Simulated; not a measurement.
# Ba3Cd2Si4, PBE: a self-consistent calculation at fixed positions

Program: an electronic-structure code (development build), plane waves with its own PAW datasets. The cell is a known structure type with other elements put in, then strained and with its atoms displaced. It was generated, and needn't be a real material.

## Input

Lengths are in Å, energies in eV and positions fractional. Keys for the starting density, mixing and convergence are left out.

```yaml
crystal:
  lattice:
    - [0.055408, 4.361656, -0.086707]
    - [8.595776, -2.078078, 0.033466]
    - [2.80638, 0.160502, -6.893133]
  atoms:
    - { symbol: Ba, position: [0.14532, 0.276246, 0.425657] }
    - { symbol: Ba, position: [0.864723, 0.715721, 0.578781] }
    - { symbol: Ba, position: [0.984544, 0.991227, 0.019889] }
    - { symbol: Cd, position: [0.302893, 0.645395, 0.961249] }
    - { symbol: Cd, position: [0.677356, 0.346234, 0.018287] }
    - { symbol: Si, position: [0.195245, 0.4066, 0.81076] }
    - { symbol: Si, position: [0.797391, 0.574588, 0.197597] }
    - { symbol: Si, position: [0.496444, 0.99287, 0.672407] }
    - { symbol: Si, position: [0.508991, 0.023253, 0.3344] }
kpoints:
  mp_grid: { grid: [4, 3, 3], shift: [0.5, 0.5, 0.0] }
magnetization:
  spin_polarized: false
scf:
  occupations: { method: methfessel_paxton, width: 0.1345 }
  lower_state_search: "off"
hamiltonian:
  pseudopotentials: { kind: paw }
  xc: pbe
basis:
  ecutwfc: 420
```

## Result

- Free energy: -36901.8528 eV per cell, -4100.2059 eV per atom (its zero depends on the PAW datasets)
- Energy extrapolated to zero smearing: -36901.8510 eV per cell
- Valence electrons: 86
- k-points at the start of the run: 18
- Spin: not polarised

Electrons near each atom are the smooth valence density's integral over a sphere (radii in Å: Ba 1.40, Cd 1.40, Si 1.40). The spheres may overlap, only waves up to 11 Å⁻¹ are summed, and the values aren't ionic charges.

| Atom | Electrons |
|---|---|
| Ba 1 | 7.41 |
| Ba 2 | 7.39 |
| Ba 3 | 7.40 |
| Cd 4 | 18.83 |
| Cd 5 | 18.86 |
| Si 6 | 3.18 |
| Si 7 | 3.10 |
| Si 8 | 3.13 |
| Si 9 | 3.18 |

Long-wave Fourier components of the smooth valence density, as its integral over the cell times exp(-iG·r), in electrons:

| h k l | d, Å | Re | Im |
|---|---|---|---|
| 0 1 0 | 7.983 | -16.0 | -0.91 |
| 0 0 1 | 6.886 | 29.0 | 1.55 |
| 0 1 1 | 6.588 | -25.5 | -2.68 |
| 0 1 -1 | 4.449 | -6.81 | 1.65 |
| 1 0 0 | 4.213 | -2.78 | -0.37 |
| 0 2 1 | 4.212 | 6.72 | -0.09 |
| 1 -1 0 | 4.196 | -7.55 | -0.91 |
| 0 2 0 | 3.991 | -8.22 | -0.58 |
| 1 0 1 | 3.835 | -4.96 | -0.62 |
| 0 1 2 | 3.712 | -11.8 | -4.69 |
| 1 -1 -1 | 3.687 | -9.55 | 1.51 |
| 1 -1 1 | 3.488 | -18.1 | -2.00 |
| 0 0 2 | 3.443 | 32.2 | 2.57 |
| 1 1 1 | 3.427 | 34.4 | 3.79 |

This state isn't known to be the ground state.
